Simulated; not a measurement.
# SrO3Co, a composed functional: a self-consistent calculation at fixed positions

Program: an electronic-structure code (development build), plane waves with its own PAW datasets. The cell is a known structure type with other elements put in, then strained and with its atoms displaced. It was generated, and needn't be a real material.

## Input

Lengths are in Å, energies in eV and positions fractional. Keys for the starting density, mixing and convergence are left out.

```yaml
crystal:
  lattice:
    - [3.692668, 0.019081, -0.001562]
    - [0.019081, 3.746578, 0.010726]
    - [-0.001562, 0.010726, 3.749058]
  atoms:
    - { symbol: Sr, position: [0.030198, 0.009435, 0.086522] }
    - { symbol: O, position: [0.492818, 0.507612, 0.99421] }
    - { symbol: O, position: [0.013102, 0.467847, 0.487736] }
    - { symbol: O, position: [0.511132, 0.072857, 0.478102] }
    - { symbol: Co, position: [0.561976, 0.487852, 0.468323], spin: 3.0 }
kpoints:
  mp_grid: { grid: [5, 5, 5], shift: [0, 0, 0] }
magnetization:
  spin_polarized: true
scf:
  occupations: { method: fermi_dirac, width: 0.067 }
hamiltonian:
  pseudopotentials: { kind: paw }
  xc:
    exchange: pbe
    correlation: pbe
    exx: { coeff: 0.213, omega: 0.333 }
basis:
  ecutwfc: 420
```

## Result

- Free energy: -10371.4254 eV per cell, -2074.2851 eV per atom (its zero depends on the PAW datasets)
- Energy extrapolated to zero smearing: -10371.4254 eV per cell
- Valence electrons: 45
- k-points at the start of the run: 63
- Spin: collinear
- Total spin moment of the cell: about 1.0 μB

Electrons near each atom are the smooth valence density's integral over a sphere (radii in Å: Sr 1.40, O 0.95, Co 1.39). The spheres may overlap, only waves up to 11 Å⁻¹ are summed, and the values aren't ionic charges. The spin moments are the program's own, from other spheres that don't overlap.

| Atom | Electrons | Spin moment, μB |
|---|---|---|
| Sr 1 | 8.28 | 0.00 |
| O 2 | 5.74 | -0.02 |
| O 3 | 5.85 | 0.05 |
| O 4 | 5.93 | 0.07 |
| Co 5 | 19.13 | 0.75 |

Long-wave Fourier components of the smooth valence density, as the integral over the cell of the density times exp(-iG·r), in electrons:

| h k l | d, Å | Re | Im |
|---|---|---|---|
| 0 0 1 | 3.749 | -13.1 | -6.66 |
| 0 1 0 | 3.746 | -13.1 | -4.42 |
| 1 0 0 | 3.692 | -11.7 | 3.75 |
| 0 1 1 | 2.658 | 10.3 | 3.44 |
| 1 1 0 | 2.643 | 11.2 | -2.95 |
| 0 1 -1 | 2.643 | 11.5 | 3.64 |
| 1 0 -1 | 2.632 | 9.09 | -5.32 |
| 1 0 1 | 2.630 | 10.0 | -4.87 |
| 1 -1 0 | 2.616 | 10.4 | -5.73 |
| 1 1 1 | 2.164 | 1.70 | -1.34 |
| 1 1 -1 | 2.157 | 3.19 | 3.72 |
| 1 -1 -1 | 2.150 | 4.31 | 7.23 |
| 1 -1 1 | 2.141 | 1.88 | 2.45 |
| 0 0 2 | 1.875 | 17.3 | 3.19 |

This state isn't known to be the ground state. A hybrid can settle in a wrong state on a partly filled d or f shell, so these values are doubtful.
